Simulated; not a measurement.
# Si2H2Br, PBE: a self-consistent calculation at fixed positions

Program: an electronic-structure code (development build), plane waves with its own PAW datasets. The cell is a crystal's, with a point defect. It was generated, and needn't be a real material.

## Input

Lengths are in Å, energies in eV and positions fractional. Keys for the starting density, mixing and convergence are left out.

```yaml
crystal:
  lattice:
    - [3.812439, -0.006186, -0.031103]
    - [-0.006186, 3.755522, 1.1e-05]
    - [-0.053301, 1.8e-05, 6.525195]
  atoms:
    - { symbol: Si, position: [0.971188, 0.473457, 0.135388] }
    - { symbol: Si, position: [0.467356, 0.983075, 0.826298] }
    - { symbol: H, position: [0.963849, 0.981377, 0.986372] }
    - { symbol: H, position: [0.478627, 0.499564, 0.003573] }
    - { symbol: Br, position: [0.524583, 0.978324, 0.305999] }
kpoints:
  mp_grid: { grid: [5, 5, 3], shift: [0.0, 0.0, 0.0] }
magnetization:
  spin_polarized: false
scf:
  occupations: { method: fermi_dirac }
  lower_state_search: "off"
hamiltonian:
  pseudopotentials: { kind: paw }
  xc: pbe
basis:
  ecutwfc: 420
```

## Result

- Free energy: -4082.7186 eV per cell, -816.5437 eV per atom (its zero depends on the PAW datasets)
- Energy extrapolated to zero smearing: -4082.6774 eV per cell
- Valence electrons: 17
- k-points at the start of the run: 38
- Spin: not polarised

Electrons near each atom are the smooth valence density's integral over a sphere (radii in Å: Si 1.40, H 0.66, Br 1.40). The spheres may overlap, only waves up to 11 Å⁻¹ are summed, and the values aren't ionic charges.

| Atom | Electrons |
|---|---|
| Si 1 | 2.82 |
| Si 2 | 2.66 |
| H 3 | 0.59 |
| H 4 | 0.59 |
| Br 5 | 6.04 |

Long-wave Fourier components of the smooth valence density, as its integral over the cell times exp(-iG·r), in electrons:

| h k l | d, Å | Re | Im |
|---|---|---|---|
| 0 0 1 | 6.524 | 3.12 | -5.00 |
| 1 0 0 | 3.812 | -3.98 | 0.64 |
| 0 1 0 | 3.756 | 3.92 | 0.53 |
| 1 0 -1 | 3.315 | 0.53 | -1.26 |
| 1 0 1 | 3.268 | 2.19 | 1.09 |
| 0 0 2 | 3.262 | -1.86 | 2.01 |
| 0 1 -1 | 3.255 | -1.52 | 0.87 |
| 0 1 1 | 3.255 | -1.22 | -1.16 |
| 1 -1 0 | 2.680 | -2.26 | 0.72 |
| 1 1 0 | 2.671 | -2.29 | -0.08 |
| 1 0 -2 | 2.499 | 1.66 | 1.77 |
| 1 -1 -1 | 2.489 | 0.67 | -1.71 |
| 1 1 -1 | 2.482 | 1.20 | -1.62 |
| 1 -1 1 | 2.469 | 1.72 | 1.54 |

This state isn't known to be the ground state.
